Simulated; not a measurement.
# Sn2As2SrCr2Na2S4, r2SCAN: a self-consistent calculation at fixed positions

Program: an electronic-structure code (development build), plane waves with its own PAW datasets. The cell is a stack of two films. It was generated, and needn't be a real material.

## Input

Lengths are in Å, energies in eV and positions fractional. Keys for the starting density, mixing and convergence are left out.

```yaml
crystal:
  lattice:
    - [3.658082, -0.061286, -0.029405]
    - [-0.86819, -8.031147, -0.053727]
    - [-0.072949, 0.074682, 10.093151]
  atoms:
    - { symbol: Sn, position: [0.238456, 0.730981, 0.415103] }
    - { symbol: Sn, position: [0.632023, 0.497421, 0.2227] }
    - { symbol: As, position: [0.32565, 0.918406, 0.128611] }
    - { symbol: As, position: [0.06668, 0.374881, 0.048778] }
    - { symbol: Sr, position: [0.92542, 0.120948, 0.325152] }
    - { symbol: Cr, position: [0.345354, 0.428427, 0.557574] }
    - { symbol: Cr, position: [0.843101, 0.562912, 0.803011] }
    - { symbol: Na, position: [0.851502, 0.931772, 0.555341] }
    - { symbol: Na, position: [0.352011, 0.069213, 0.791453] }
    - { symbol: S, position: [0.840869, 0.278185, 0.66851] }
    - { symbol: S, position: [0.351879, 0.418689, 0.915646] }
    - { symbol: S, position: [0.357938, 0.710669, 0.68827] }
    - { symbol: S, position: [0.835818, 0.835567, 0.921396] }
kpoints:
  mp_grid: { grid: [5, 3, 2], shift: [0.5, 0.5, 0.0] }
magnetization:
  spin_polarized: false
scf:
  occupations: { method: fermi_dirac }
  lower_state_search: "off"
hamiltonian:
  pseudopotentials: { kind: paw }
  xc: r2scan
basis:
  ecutwfc: 500
```

## Result

- Free energy: -38723.1362 eV per cell, -2978.7028 eV per atom (its zero depends on the PAW datasets)
- Energy extrapolated to zero smearing: -38722.9470 eV per cell
- Valence electrons: 138
- k-points at the start of the run: 16
- Spin: not polarised

Electrons near each atom are the smooth valence density's integral over a sphere (radii in Å: Sn 1.40, As 1.40, Sr 1.40, Cr 1.40, Na 1.40, S 1.32). The spheres may overlap, only waves up to 11 Å⁻¹ are summed, and the values aren't ionic charges.

| Atom | Electrons |
|---|---|
| Sn 1 | 12.21 |
| Sn 2 | 12.18 |
| As 3 | 13.71 |
| As 4 | 14.97 |
| Sr 5 | 8.05 |
| Cr 6 | 12.95 |
| Cr 7 | 13.24 |
| Na 8 | 8.44 |
| Na 9 | 8.27 |
| S 10 | 5.34 |
| S 11 | 6.39 |
| S 12 | 5.35 |
| S 13 | 5.12 |

Long-wave Fourier components of the smooth valence density, as its integral over the cell times exp(-iG·r), in electrons:

| h k l | d, Å | Re | Im |
|---|---|---|---|
| 0 0 1 | 10.091 | 1.28 | 1.63 |
| 0 1 0 | 8.044 | -18.4 | 4.78 |
| 0 1 -1 | 6.336 | -4.62 | -1.12 |
| 0 1 1 | 6.246 | -1.64 | -13.8 |
| 0 0 2 | 5.046 | -1.59 | -9.23 |
| 0 1 -2 | 4.303 | 8.23 | -1.06 |
| 0 1 2 | 4.246 | -9.36 | -1.40 |
| 0 2 0 | 4.022 | 23.7 | 20.6 |
| 0 2 -1 | 3.755 | -0.04 | 10.2 |
| 0 2 1 | 3.717 | 19.2 | 11.1 |
| 1 0 0 | 3.643 | 3.70 | -14.0 |
| 1 0 -1 | 3.445 | 10.1 | -1.50 |
| 1 -1 0 | 3.438 | -1.44 | -0.46 |
| 1 0 1 | 3.409 | -1.59 | 2.87 |

This state isn't known to be the ground state.
